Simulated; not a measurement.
# Au2Se8K2Zr2, PBE: a self-consistent calculation at fixed positions

Program: an electronic-structure code (development build), plane waves with its own PAW datasets. The cell is a stack of two films. It was generated, and needn't be a real material.

## Input

Lengths are in Å, energies in eV and positions fractional. Keys for the starting density, mixing and convergence are left out.

```yaml
crystal:
  lattice:
    - [3.721672, -0.070712, 0.05336]
    - [-0.131618, 6.667837, -0.080799]
    - [0.208555, -0.169665, 14.386292]
  atoms:
    - { symbol: Au, position: [0.734534, 0.968816, 0.442774] }
    - { symbol: Au, position: [0.780871, 0.439381, 0.151991] }
    - { symbol: Se, position: [0.259219, 0.780094, 0.518633] }
    - { symbol: Se, position: [0.272063, 0.284989, 0.055566] }
    - { symbol: Se, position: [0.257162, 0.098899, 0.334597] }
    - { symbol: Se, position: [0.268355, 0.604014, 0.235197] }
    - { symbol: K, position: [0.77977, 0.419845, 0.425655] }
    - { symbol: K, position: [0.796886, 0.934651, 0.141122] }
    - { symbol: Zr, position: [0.727042, 0.835721, 0.629289] }
    - { symbol: Zr, position: [0.267314, 0.816839, 0.827934] }
    - { symbol: Se, position: [0.256989, 0.070308, 0.686168] }
    - { symbol: Se, position: [0.739674, 0.082412, 0.893194] }
    - { symbol: Se, position: [0.752843, 0.577223, 0.75011] }
    - { symbol: Se, position: [0.196172, 0.549127, 0.957518] }
kpoints:
  mp_grid: { grid: [5, 3, 2], shift: [0.5, 0.5, 0.0] }
magnetization:
  spin_polarized: false
scf:
  occupations: { method: fermi_dirac }
  lower_state_search: "off"
hamiltonian:
  pseudopotentials: { kind: paw }
  xc: pbe
basis:
  ecutwfc: 420
```

## Result

- Free energy: -81501.7641 eV per cell, -5821.5546 eV per atom (its zero depends on the PAW datasets)
- Energy extrapolated to zero smearing: -81501.6695 eV per cell
- Valence electrons: 208
- k-points at the start of the run: 16
- Spin: not polarised

Electrons near each atom are the smooth valence density's integral over a sphere (radii in Å: Au 1.40, Se 1.40, K 1.40, Zr 1.40). The spheres may overlap, only waves up to 11 Å⁻¹ are summed, and the values aren't ionic charges.

| Atom | Electrons |
|---|---|
| Au 1 | 18.03 |
| Au 2 | 18.04 |
| Se 3 | 15.52 |
| Se 4 | 15.09 |
| Se 5 | 15.02 |
| Se 6 | 15.11 |
| K 7 | 7.90 |
| K 8 | 7.86 |
| Zr 9 | 10.46 |
| Zr 10 | 10.07 |
| Se 11 | 15.22 |
| Se 12 | 14.98 |
| Se 13 | 15.18 |
| Se 14 | 15.04 |

Long-wave Fourier components of the smooth valence density, as its integral over the cell times exp(-iG·r), in electrons:

| h k l | d, Å | Re | Im |
|---|---|---|---|
| 0 0 1 | 14.379 | 2.55 | -2.36 |
| 0 0 2 | 7.189 | -1.17 | 0.76 |
| 0 1 0 | 6.663 | 9.52 | 12.5 |
| 0 1 -1 | 6.099 | -17.0 | -41.9 |
| 0 1 1 | 5.993 | -56.5 | -6.33 |
| 0 1 -2 | 4.944 | 7.43 | -25.1 |
| 0 1 2 | 4.832 | 12.0 | 15.4 |
| 0 0 3 | 4.793 | -11.2 | -13.7 |
| 0 1 -3 | 3.934 | 28.8 | -24.7 |
| 0 1 3 | 3.849 | -10.8 | -28.3 |
| 1 0 0 | 3.718 | 0.84 | -9.49 |
| 1 0 1 | 3.625 | -1.30 | -7.78 |
| 0 0 4 | 3.595 | -1.08 | 28.6 |
| 1 0 -1 | 3.576 | 13.1 | -3.10 |

This state isn't known to be the ground state.
